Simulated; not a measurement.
# TmSn2Ru2, PBE: a self-consistent calculation at fixed positions

Program: an electronic-structure code (development build), plane waves with its own PAW datasets. The cell is a crystal's, with a point defect. It was generated, and needn't be a real material.

## Input

Lengths are in Å, energies in eV and positions fractional. Keys for the starting density, mixing and convergence are left out.

```yaml
crystal:
  lattice:
    - [-0.006511, 4.528395, 0.00631]
    - [4.551171, -0.006511, -0.008186]
    - [2.281686, 2.25373, -5.134214]
  atoms:
    - { symbol: Tm, position: [0.032639, 0.0011, 0.995127] }
    - { symbol: Sn, position: [0.386958, 0.35862, 0.264185] }
    - { symbol: Ru, position: [0.595583, 0.576097, 0.752071] }
    - { symbol: Sn, position: [0.724652, 0.294219, 0.526775] }
    - { symbol: Ru, position: [0.213281, 0.665769, 0.501445] }
kpoints:
  mp_grid: { grid: [4, 4, 4], shift: [0.5, 0.5, 0.5] }
magnetization:
  spin_polarized: false
scf:
  occupations: { method: fermi_dirac }
  lower_state_search: "off"
hamiltonian:
  pseudopotentials: { kind: paw }
  xc: pbe
basis:
  ecutwfc: 420
```

## Result

- Free energy: -36713.7981 eV per cell, -7342.7596 eV per atom (its zero depends on the PAW datasets)
- Energy extrapolated to zero smearing: -36713.5462 eV per cell
- Valence electrons: 83
- k-points at the start of the run: 32
- Spin: not polarised

Electrons near each atom are the smooth valence density's integral over a sphere (radii in Å: Tm 1.40, Sn 1.40, Ru 1.40). The spheres may overlap, only waves up to 11 Å⁻¹ are summed, and the values aren't ionic charges.

| Atom | Electrons |
|---|---|
| Tm 1 | 20.80 |
| Sn 2 | 12.74 |
| Ru 3 | 15.52 |
| Sn 4 | 12.98 |
| Ru 5 | 15.38 |

Long-wave Fourier components of the smooth valence density, as its integral over the cell times exp(-iG·r), in electrons:

| h k l | d, Å | Re | Im |
|---|---|---|---|
| 0 0 1 | 5.133 | -5.65 | 4.75 |
| 0 1 1 | 4.166 | 15.8 | -4.60 |
| 0 1 0 | 4.155 | -7.97 | -1.83 |
| 1 0 0 | 4.147 | 1.24 | -5.32 |
| 1 0 1 | 4.139 | 2.27 | -3.19 |
| 1 -1 0 | 3.215 | 17.1 | -6.65 |
| 1 1 1 | 3.205 | 18.0 | -3.37 |
| 0 1 2 | 2.740 | 19.7 | 3.05 |
| 1 0 -1 | 2.734 | 25.1 | 0.09 |
| 0 1 -1 | 2.730 | 30.3 | 3.06 |
| 1 -1 -1 | 2.730 | 28.7 | -3.04 |
| 1 0 2 | 2.727 | 31.5 | -4.69 |
| 1 1 2 | 2.720 | 22.6 | 0.93 |
| 1 -1 1 | 2.719 | 29.4 | -1.70 |

This state isn't known to be the ground state.
